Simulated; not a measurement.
# YbN5, PBEsol with spin-orbit coupling: a self-consistent calculation at fixed positions

Program: an electronic-structure code (development build), plane waves with its own PAW datasets. The cell is a known structure type with other elements put in, then strained and with its atoms displaced. It was generated, and needn't be a real material.

## Input

Lengths are in Å, energies in eV and positions fractional. Keys for the starting density, mixing and convergence are left out.

```yaml
crystal:
  lattice:
    - [2.10451, 3.636923, 0.00794]
    - [-2.107781, 3.638811, 0.007531]
    - [0.00033, 0.007216, 3.402729]
  atoms:
    - { symbol: Yb, position: [0.949249, 0.001703, 0.005916] }
    - { symbol: "N", position: [0.326182, 0.363106, 0.992163] }
    - { symbol: "N", position: [0.651227, 0.692972, 0.005872] }
    - { symbol: "N", position: [0.478468, 0.504147, 0.491851] }
    - { symbol: "N", position: [0.455004, 0.021157, 0.493169] }
    - { symbol: "N", position: [0.964751, 0.549607, 0.493332] }
kpoints:
  mp_grid: { grid: [5, 5, 5], shift: [0.0, 0.5, 0.5] }
magnetization:
  noncollinear: true
  spin_orbit: true
scf:
  occupations: { method: methfessel_paxton, width: 0.0631 }
hamiltonian:
  pseudopotentials: { kind: paw_fr }
  xc: pbesol
basis:
  ecutwfc: 420
```

## Result

- Free energy: -15571.4706 eV per cell, -2595.2451 eV per atom (its zero depends on the PAW datasets)
- Energy extrapolated to zero smearing: -15571.4701 eV per cell
- Valence electrons: 49
- k-points at the start of the run: 63
- Spin: spinor wavefunctions, with every site's spin moment under 0.01 μB

Electrons near each atom are the smooth valence density's integral over a sphere (radii in Å: Yb 1.40, N 1.02). The spheres may overlap, only waves up to 11 Å⁻¹ are summed, and the values aren't ionic charges.

| Atom | Electrons |
|---|---|
| Yb 1 | 22.29 |
| N 2 | 4.55 |
| N 3 | 4.55 |
| N 4 | 4.43 |
| N 5 | 4.43 |
| N 6 | 4.44 |

Long-wave Fourier components of the smooth valence density, as its integral over the cell times exp(-iG·r), in electrons:

| h k l | d, Å | Re | Im |
|---|---|---|---|
| 0 1 0 | 3.647 | 10.8 | 1.23 |
| 1 0 0 | 3.644 | 9.74 | 4.71 |
| 1 1 0 | 3.638 | 10.1 | 6.07 |
| 0 0 1 | 3.403 | 14.2 | -1.08 |
| 0 1 1 | 2.490 | 14.4 | -0.66 |
| 1 1 1 | 2.490 | 13.8 | 4.11 |
| 1 0 1 | 2.490 | 13.7 | 4.46 |
| 0 1 -1 | 2.486 | 14.0 | 0.28 |
| 1 0 -1 | 2.484 | 13.0 | 5.23 |
| 1 1 -1 | 2.480 | 13.8 | 4.96 |
| 1 -1 0 | 2.106 | 14.0 | 3.37 |
| 1 2 0 | 2.103 | 13.4 | 1.47 |
| 2 1 0 | 2.101 | 11.8 | 7.20 |
| 0 2 0 | 1.823 | 13.6 | -1.16 |

This state isn't known to be the ground state.
